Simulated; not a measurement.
# Gd2Rh10, PBE: a self-consistent calculation at fixed positions

Program: an electronic-structure code (development build), plane waves with its own PAW datasets. The cell is disordered. It was generated, and needn't be a real material.

## Input

Lengths are in Å, energies in eV and positions fractional. Keys for the starting density, mixing and convergence are left out.

```yaml
crystal:
  lattice:
    - [6.00861, -0.033484, 0.502369]
    - [-0.167689, 5.577037, 0.856116]
    - [-0.264089, 1.247731, 6.627936]
  atoms:
    - { symbol: Gd, position: [0.177512, 0.17003, 0.780419] }
    - { symbol: Gd, position: [0.492465, 0.747355, 0.776084] }
    - { symbol: Rh, position: [0.688377, 0.408644, 0.103415] }
    - { symbol: Rh, position: [0.031895, 0.619225, 0.877006] }
    - { symbol: Rh, position: [0.372377, 0.605194, 0.221243] }
    - { symbol: Rh, position: [0.96597, 0.612075, 0.260582] }
    - { symbol: Rh, position: [0.729984, 0.893677, 0.384047] }
    - { symbol: Rh, position: [0.746758, 0.344517, 0.754595] }
    - { symbol: Rh, position: [0.413415, 0.061856, 0.154834] }
    - { symbol: Rh, position: [0.034035, 0.203443, 0.174467] }
    - { symbol: Rh, position: [0.150435, 0.884609, 0.499608] }
    - { symbol: Rh, position: [0.542607, 0.237157, 0.480107] }
kpoints:
  mp_grid: { grid: [3, 4, 3], shift: [0.5, 0.0, 0.0] }
magnetization:
  spin_polarized: false
scf:
  occupations: { method: fermi_dirac }
  lower_state_search: "off"
hamiltonian:
  pseudopotentials: { kind: paw }
  xc: pbe
basis:
  ecutwfc: 420
```

## Result

- Free energy: -82676.2866 eV per cell, -6889.6905 eV per atom (its zero depends on the PAW datasets)
- Energy extrapolated to zero smearing: -82675.3395 eV per cell
- Valence electrons: 206
- k-points at the start of the run: 19
- Spin: not polarised

Electrons near each atom are the smooth valence density's integral over a sphere (radii in Å: Gd 1.40, Rh 1.40). The spheres may overlap, only waves up to 11 Å⁻¹ are summed, and the values aren't ionic charges.

| Atom | Electrons |
|---|---|
| Gd 1 | 15.99 |
| Gd 2 | 16.08 |
| Rh 3 | 16.80 |
| Rh 4 | 16.42 |
| Rh 5 | 16.35 |
| Rh 6 | 16.33 |
| Rh 7 | 16.36 |
| Rh 8 | 16.24 |
| Rh 9 | 16.47 |
| Rh 10 | 16.57 |
| Rh 11 | 16.32 |
| Rh 12 | 16.42 |

Long-wave Fourier components of the smooth valence density, as its integral over the cell times exp(-iG·r), in electrons:

| h k l | d, Å | Re | Im |
|---|---|---|---|
| 0 0 1 | 6.356 | 4.51 | -20.9 |
| 1 0 0 | 6.020 | -1.33 | -0.44 |
| 0 1 0 | 5.319 | -5.53 | -5.10 |
| 0 1 1 | 4.979 | -24.1 | -11.5 |
| 1 0 1 | 4.489 | 10.5 | -2.64 |
| 1 0 -1 | 4.261 | 4.74 | -4.89 |
| 1 -1 0 | 4.065 | -18.6 | -25.2 |
| 1 1 0 | 3.912 | 2.74 | -15.2 |
| 1 1 1 | 3.846 | 10.6 | -18.8 |
| 1 -1 -1 | 3.828 | -9.68 | 6.97 |
| 0 1 -1 | 3.539 | -27.2 | -6.69 |
| 0 1 2 | 3.247 | -8.09 | -1.08 |
| 0 0 2 | 3.178 | -37.1 | 0.63 |
| 1 -1 1 | 3.126 | -4.52 | 3.78 |

This state isn't known to be the ground state.
